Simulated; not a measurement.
# Sb4Hf4Pd4, PBE: a self-consistent calculation at fixed positions

Program: an electronic-structure code (development build), plane waves with its own PAW datasets. The cell is a known structure type with other elements put in, then strained and with its atoms displaced. It was generated, and needn't be a real material.

## Input

Lengths are in Å, energies in eV and positions fractional. Keys for the starting density, mixing and convergence are left out.

```yaml
crystal:
  lattice:
    - [6.886926, -0.04433, 0.016473]
    - [-0.027903, 4.287473, -0.006875]
    - [0.019026, -0.012615, 7.947822]
  atoms:
    - { symbol: Sb, position: [0.253363, 0.252611, 0.098304] }
    - { symbol: Sb, position: [0.223274, 0.748877, 0.608582] }
    - { symbol: Sb, position: [0.745576, 0.219725, 0.402683] }
    - { symbol: Sb, position: [0.734691, 0.741893, 0.899052] }
    - { symbol: Hf, position: [0.497451, 0.244423, 0.694931] }
    - { symbol: Hf, position: [0.967421, 0.75503, 0.186954] }
    - { symbol: Hf, position: [0.014543, 0.243971, 0.809397] }
    - { symbol: Hf, position: [0.481527, 0.755698, 0.305268] }
    - { symbol: Pd, position: [0.664963, 0.272255, 0.081162] }
    - { symbol: Pd, position: [0.852955, 0.759767, 0.563844] }
    - { symbol: Pd, position: [0.162576, 0.266776, 0.436353] }
    - { symbol: Pd, position: [0.33648, 0.760082, 0.928412] }
kpoints:
  mp_grid: { grid: [3, 4, 3], shift: [0.5, 0.5, 0.5] }
magnetization:
  spin_polarized: false
scf:
  occupations: { method: fermi_dirac }
  lower_state_search: "off"
hamiltonian:
  pseudopotentials: { kind: paw }
  xc: pbe
basis:
  ecutwfc: 420
```

## Result

- Free energy: -116721.0249 eV per cell, -9726.7521 eV per atom (its zero depends on the PAW datasets)
- Energy extrapolated to zero smearing: -116720.9292 eV per cell
- Valence electrons: 236
- k-points at the start of the run: 18
- Spin: not polarised

Electrons near each atom are the smooth valence density's integral over a sphere (radii in Å: Sb 1.40, Hf 1.40, Pd 1.40). The spheres may overlap, only waves up to 11 Å⁻¹ are summed, and the values aren't ionic charges.

| Atom | Electrons |
|---|---|
| Sb 1 | 13.40 |
| Sb 2 | 13.50 |
| Sb 3 | 13.46 |
| Sb 4 | 13.42 |
| Hf 5 | 23.86 |
| Hf 6 | 23.86 |
| Hf 7 | 23.89 |
| Hf 8 | 23.86 |
| Pd 9 | 17.52 |
| Pd 10 | 17.53 |
| Pd 11 | 17.47 |
| Pd 12 | 17.53 |

Long-wave Fourier components of the smooth valence density, as its integral over the cell times exp(-iG·r), in electrons:

| h k l | d, Å | Re | Im |
|---|---|---|---|
| 0 0 1 | 7.948 | 0.92 | 0.30 |
| 1 0 0 | 6.886 | 1.50 | -1.18 |
| 1 0 1 | 5.217 | 5.79 | 3.89 |
| 1 0 -1 | 5.192 | -7.47 | -0.51 |
| 0 1 0 | 4.287 | 2.52 | 0.35 |
| 0 0 2 | 3.974 | -12.1 | -1.92 |
| 0 1 -1 | 3.778 | -28.4 | 0.11 |
| 0 1 1 | 3.768 | 23.5 | 1.92 |
| 1 -1 0 | 3.661 | 3.50 | -0.81 |
| 1 1 0 | 3.619 | -3.05 | 3.12 |
| 1 0 2 | 3.449 | 5.56 | -3.35 |
| 2 0 0 | 3.443 | 12.6 | 4.78 |
| 1 0 -2 | 3.435 | 3.58 | 3.27 |
| 1 -1 1 | 3.332 | -1.25 | -1.97 |

This state isn't known to be the ground state.
